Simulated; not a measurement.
# Pt4Ba2Hg8, a composed functional: a self-consistent calculation at fixed positions

Program: an electronic-structure code (development build), plane waves with its own PAW datasets. The cell is a known structure type with other elements put in, at an estimated volume. It was generated, and needn't be a real material.

## Input

Lengths are in Å, energies in eV and positions fractional. Keys for the starting density, mixing and convergence are left out.

```yaml
crystal:
  lattice:
    - [8.562674, 0.0, 0.0]
    - [0.0, 8.562674, 0.0]
    - [0.0, 0.0, 4.564087]
  atoms:
    - { symbol: Pt, position: [0.27762, 0.27762, 0.0] }
    - { symbol: Pt, position: [0.22238, 0.77762, 0.5] }
    - { symbol: Pt, position: [0.72238, 0.72238, 0.0] }
    - { symbol: Pt, position: [0.77762, 0.22238, 0.5] }
    - { symbol: Ba, position: [0.0, 0.0, 0.0] }
    - { symbol: Ba, position: [0.5, 0.5, 0.5] }
    - { symbol: Hg, position: [0.84349, 0.4097, 0.0] }
    - { symbol: Hg, position: [0.0903, 0.34349, 0.5] }
    - { symbol: Hg, position: [0.15651, 0.5903, 0.0] }
    - { symbol: Hg, position: [0.9097, 0.65651, 0.5] }
    - { symbol: Hg, position: [0.34349, 0.0903, 0.5] }
    - { symbol: Hg, position: [0.5903, 0.15651, 0.0] }
    - { symbol: Hg, position: [0.65651, 0.9097, 0.5] }
    - { symbol: Hg, position: [0.4097, 0.84349, 0.0] }
kpoints:
  mp_grid: { grid: [2, 2, 4], shift: [0.0, 0.0, 0.5] }
magnetization:
  spin_polarized: false
scf:
  occupations: { method: fermi_dirac }
  lower_state_search: "off"
hamiltonian:
  pseudopotentials: { kind: paw }
  xc:
    exchange: { pbe: { weight: 1.0, kappa: 0.997, mu: 0.2617 } }
    correlation: pbe
basis:
  ecutwfc: 420
```

## Result

- Free energy: -173486.6944 eV per cell, -12391.9067 eV per atom (its zero depends on the PAW datasets)
- Energy extrapolated to zero smearing: -173486.5846 eV per cell
- Valence electrons: 252
- k-points at the start of the run: 6
- Spin: not polarised

Electrons near each atom are the smooth valence density's integral over a sphere (radii in Å: Pt 1.40, Ba 1.40, Hg 1.40). The spheres may overlap, only waves up to 11 Å⁻¹ are summed, and the values aren't ionic charges.

| Atom | Electrons |
|---|---|
| Pt 1 | 16.91 |
| Pt 2 | 16.91 |
| Pt 3 | 16.91 |
| Pt 4 | 16.91 |
| Ba 5 | 7.35 |
| Ba 6 | 7.35 |
| Hg 7 | 18.61 |
| Hg 8 | 18.61 |
| Hg 9 | 18.61 |
| Hg 10 | 18.61 |
| Hg 11 | 18.61 |
| Hg 12 | 18.61 |
| Hg 13 | 18.61 |
| Hg 14 | 18.61 |

Long-wave Fourier components of the smooth valence density, as its integral over the cell times exp(-iG·r), in electrons:

| h k l | d, Å | Re | Im |
|---|---|---|---|
| 1 1 0 | 6.055 | -49.3 | 0.00 |
| 1 -1 0 | 6.055 | -49.3 | 0.00 |
| 0 2 0 | 4.281 | -39.3 | 0.00 |
| 2 0 0 | 4.281 | -39.3 | 0.00 |
| 0 1 1 | 4.028 | -16.4 | 0.00 |
| 0 1 -1 | 4.028 | -16.4 | 0.00 |
| 1 0 1 | 4.028 | -16.4 | 0.00 |
| 1 0 -1 | 4.028 | -16.4 | 0.00 |
| 1 2 0 | 3.829 | 2.40 | 0.00 |
| 1 -2 0 | 3.829 | -2.40 | 0.00 |
| 2 1 0 | 3.829 | 2.40 | 0.00 |
| 2 -1 0 | 3.829 | -2.40 | 0.00 |
| 1 1 1 | 3.645 | 2.01 | 0.00 |
| 1 1 -1 | 3.645 | 2.01 | 0.00 |

This state isn't known to be the ground state.
